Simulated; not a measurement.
# La2S2F2, PBE with spin-orbit coupling: a self-consistent calculation at fixed positions

Program: an electronic-structure code (development build), plane waves with its own PAW datasets. The cell is a known structure type with other elements put in, at an estimated volume, with no exact symmetry. It was generated, and needn't be a real material.

## Input

Lengths are in Å, energies in eV and positions fractional. Keys for the starting density, mixing and convergence are left out.

```yaml
crystal:
  lattice:
    - [4.11383678, 0.00443799, -0.04414542]
    - [0.00443799, 3.9721077, -0.06357878]
    - [-0.07646188, -0.11012306, 7.21461256]
  atoms:
    - { symbol: La, position: [0.228591, 0.229172, 0.239372] }
    - { symbol: La, position: [0.747867, 0.739613, 0.774099] }
    - { symbol: S, position: [0.260601, 0.255373, 0.661591] }
    - { symbol: S, position: [0.758902, 0.737872, 0.335034] }
    - { symbol: F, position: [0.738888, 0.256553, 0.998578] }
    - { symbol: F, position: [0.241383, 0.764102, 0.001145] }
kpoints:
  mp_grid: { grid: [5, 5, 3], shift: [0.5, 0.5, 0.5] }
magnetization:
  noncollinear: true
  spin_orbit: true
scf:
  occupations: { method: fermi_dirac, width: 0.1128 }
hamiltonian:
  pseudopotentials: { kind: paw_fr }
  xc: pbe
basis:
  ecutwfc: 420
```

## Result

- Free energy: -15944.5643 eV per cell, -2657.4274 eV per atom (its zero depends on the PAW datasets)
- Energy extrapolated to zero smearing: -15944.5643 eV per cell
- Valence electrons: 48
- k-points at the start of the run: 38
- Spin: spinor wavefunctions, with every site's spin moment under 0.01 μB

Electrons near each atom are the smooth valence density's integral over a sphere (radii in Å: La 1.40, S 1.32, F 0.96). The spheres may overlap, only waves up to 11 Å⁻¹ are summed, and the values aren't ionic charges.

| Atom | Electrons |
|---|---|
| La 1 | 8.11 |
| La 2 | 8.09 |
| S 3 | 5.39 |
| S 4 | 5.40 |
| F 5 | 6.70 |
| F 6 | 6.70 |

Long-wave Fourier components of the smooth valence density, as its integral over the cell times exp(-iG·r), in electrons:

| h k l | d, Å | Re | Im |
|---|---|---|---|
| 0 0 1 | 7.211 | 9.87 | -0.13 |
| 1 0 0 | 4.113 | 0.60 | 0.04 |
| 0 1 0 | 3.971 | 0.24 | 0.00 |
| 1 0 -1 | 3.606 | 4.32 | 1.67 |
| 0 0 2 | 3.605 | -1.54 | 0.82 |
| 1 0 1 | 3.541 | -4.30 | -0.65 |
| 0 1 -1 | 3.525 | 4.52 | 1.36 |
| 0 1 1 | 3.433 | -3.43 | -0.39 |
| 1 1 0 | 2.859 | -1.44 | -1.07 |
| 1 -1 0 | 2.854 | 1.62 | -1.95 |
| 1 0 -2 | 2.740 | 5.13 | -0.18 |
| 0 1 -2 | 2.712 | 5.28 | 0.21 |
| 1 1 -1 | 2.692 | 12.7 | -0.22 |
| 1 0 2 | 2.683 | -5.84 | 0.17 |

This state isn't known to be the ground state.
